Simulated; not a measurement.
# Be2Cr4S8, r2SCAN: a self-consistent calculation at fixed positions

Program: an electronic-structure code (development build), plane waves with its own PAW datasets. The cell is a known structure type with other elements put in, then strained and with its atoms displaced. It was generated, and needn't be a real material.

## Input

Lengths are in Å, energies in eV and positions fractional. Keys for the starting density, mixing and convergence are left out.

```yaml
crystal:
  lattice:
    - [0.003856, 4.88694, 4.920863]
    - [4.873598, -0.025729, 4.950449]
    - [4.855297, 4.898225, -0.007428]
  atoms:
    - { symbol: Be, position: [0.00954, 0.008347, 0.002596] }
    - { symbol: Be, position: [0.252934, 0.251795, 0.247731] }
    - { symbol: Cr, position: [0.614041, 0.627358, 0.62792] }
    - { symbol: Cr, position: [0.1248, 0.627736, 0.623509] }
    - { symbol: Cr, position: [0.636059, 0.623092, 0.117912] }
    - { symbol: Cr, position: [0.61865, 0.129791, 0.626895] }
    - { symbol: S, position: [0.383473, 0.377386, 0.388508] }
    - { symbol: S, position: [0.39628, 0.870246, 0.862284] }
    - { symbol: S, position: [0.393095, 0.375927, 0.853486] }
    - { symbol: S, position: [0.879263, 0.40002, 0.863796] }
    - { symbol: S, position: [0.854921, 0.384695, 0.375582] }
    - { symbol: S, position: [0.859511, 0.871982, 0.873598] }
    - { symbol: S, position: [0.378294, 0.85768, 0.380403] }
    - { symbol: S, position: [0.862169, 0.859924, 0.408789] }
kpoints:
  mp_grid: { grid: [3, 3, 3], shift: [0.5, 0.5, 0.5] }
magnetization:
  spin_polarized: false
scf:
  occupations: { method: methfessel_paxton, width: 0.0642 }
  lower_state_search: "off"
hamiltonian:
  pseudopotentials: { kind: paw }
  xc: r2scan
basis:
  ecutwfc: 500
```

## Result

- Free energy: -20971.0529 eV per cell, -1497.9323 eV per atom (its zero depends on the PAW datasets)
- Energy extrapolated to zero smearing: -20971.0536 eV per cell
- Valence electrons: 108
- k-points at the start of the run: 14
- Spin: not polarised

Electrons near each atom are the smooth valence density's integral over a sphere (radii in Å: Be 1.31, Cr 1.40, S 1.32). The spheres may overlap, only waves up to 11 Å⁻¹ are summed, and the values aren't ionic charges.

| Atom | Electrons |
|---|---|
| Be 1 | 1.75 |
| Be 2 | 1.81 |
| Cr 3 | 13.53 |
| Cr 4 | 13.52 |
| Cr 5 | 13.52 |
| Cr 6 | 13.58 |
| S 7 | 5.48 |
| S 8 | 5.50 |
| S 9 | 5.50 |
| S 10 | 5.49 |
| S 11 | 5.46 |
| S 12 | 5.45 |
| S 13 | 5.46 |
| S 14 | 5.48 |

Long-wave Fourier components of the smooth valence density, as its integral over the cell times exp(-iG·r), in electrons:

| h k l | d, Å | Re | Im |
|---|---|---|---|
| 0 1 0 | 5.689 | -17.7 | 17.5 |
| 0 0 1 | 5.660 | -17.5 | 18.7 |
| 1 1 1 | 5.649 | -18.5 | -17.6 |
| 1 0 0 | 5.644 | -18.3 | 17.5 |
| 1 1 0 | 4.939 | -1.04 | -0.06 |
| 1 0 1 | 4.905 | 1.08 | -0.07 |
| 0 1 1 | 4.862 | -0.55 | -0.05 |
| 0 1 -1 | 3.494 | 1.57 | -0.12 |
| 1 2 1 | 3.473 | 1.51 | 0.39 |
| 2 1 1 | 3.467 | 1.47 | -2.31 |
| 1 -1 0 | 3.458 | 1.34 | -1.25 |
| 1 0 -1 | 3.457 | 1.58 | 2.86 |
| 1 1 2 | 3.448 | 1.51 | 0.24 |
| 1 2 0 | 2.983 | 13.4 | 13.1 |

This state isn't known to be the ground state.
